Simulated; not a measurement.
# Se4Bi3Ta, PBE: a self-consistent calculation at fixed positions

Program: an electronic-structure code (development build), plane waves with its own PAW datasets. The cell is a known structure type with other elements put in, at an estimated volume. It was generated, and needn't be a real material.

## Input

Lengths are in Å, energies in eV and positions fractional. Keys for the starting density, mixing and convergence are left out.

```yaml
crystal:
  lattice:
    - [-3.955481, 3.955481, 3.955481]
    - [3.955481, -3.955481, 3.955481]
    - [3.955481, 3.955481, -3.955481]
  atoms:
    - { symbol: Se, position: [0.36, 0.36, 0.36] }
    - { symbol: Se, position: [0.64, 0.0, 0.0] }
    - { symbol: Se, position: [0.0, 0.0, 0.64] }
    - { symbol: Se, position: [0.0, 0.64, 0.0] }
    - { symbol: Bi, position: [0.0, 0.5, 0.5] }
    - { symbol: Bi, position: [0.5, 0.0, 0.5] }
    - { symbol: Bi, position: [0.5, 0.5, 0.0] }
    - { symbol: Ta, position: [0.0, 0.0, 0.0] }
kpoints:
  mp_grid: { grid: [3, 3, 3], shift: [0.0, 0.0, 0.0] }
magnetization:
  spin_polarized: false
scf:
  occupations: { method: fermi_dirac }
  lower_state_search: "off"
hamiltonian:
  pseudopotentials: { kind: paw }
  xc: pbe
basis:
  ecutwfc: 420
```

## Result

- Free energy: -68998.6427 eV per cell, -8624.8303 eV per atom (its zero depends on the PAW datasets)
- Energy extrapolated to zero smearing: -68998.5655 eV per cell
- Valence electrons: 122
- k-points at the start of the run: 4
- Spin: not polarised

Electrons near each atom are the smooth valence density's integral over a sphere (radii in Å: Se 1.40, Bi 1.40, Ta 1.40). The spheres may overlap, only waves up to 11 Å⁻¹ are summed, and the values aren't ionic charges.

| Atom | Electrons |
|---|---|
| Se 1 | 14.94 |
| Se 2 | 14.94 |
| Se 3 | 14.94 |
| Se 4 | 14.94 |
| Bi 5 | 12.59 |
| Bi 6 | 12.59 |
| Bi 7 | 12.59 |
| Ta 8 | 11.20 |

Long-wave Fourier components of the smooth valence density, as its integral over the cell times exp(-iG·r), in electrons:

| h k l | d, Å | Re | Im |
|---|---|---|---|
| 0 0 1 | 5.594 | 8.46 | 0.00 |
| 0 1 0 | 5.594 | 8.46 | 0.00 |
| 0 1 -1 | 5.594 | 8.46 | 0.00 |
| 1 0 0 | 5.594 | 8.46 | 0.00 |
| 1 0 -1 | 5.594 | 8.46 | 0.00 |
| 1 -1 0 | 5.594 | 8.46 | 0.00 |
| 1 1 -1 | 3.955 | 6.23 | 0.00 |
| 1 -1 1 | 3.955 | 6.23 | 0.00 |
| 1 -1 -1 | 3.955 | 6.23 | 0.00 |
| 0 1 1 | 3.230 | -6.57 | 28.7 |
| 0 1 -2 | 3.230 | -6.57 | 28.7 |
| 0 2 -1 | 3.230 | -6.57 | -28.7 |
| 1 0 1 | 3.230 | -6.57 | 28.7 |
| 1 0 -2 | 3.230 | -6.57 | 28.7 |

This state isn't known to be the ground state.
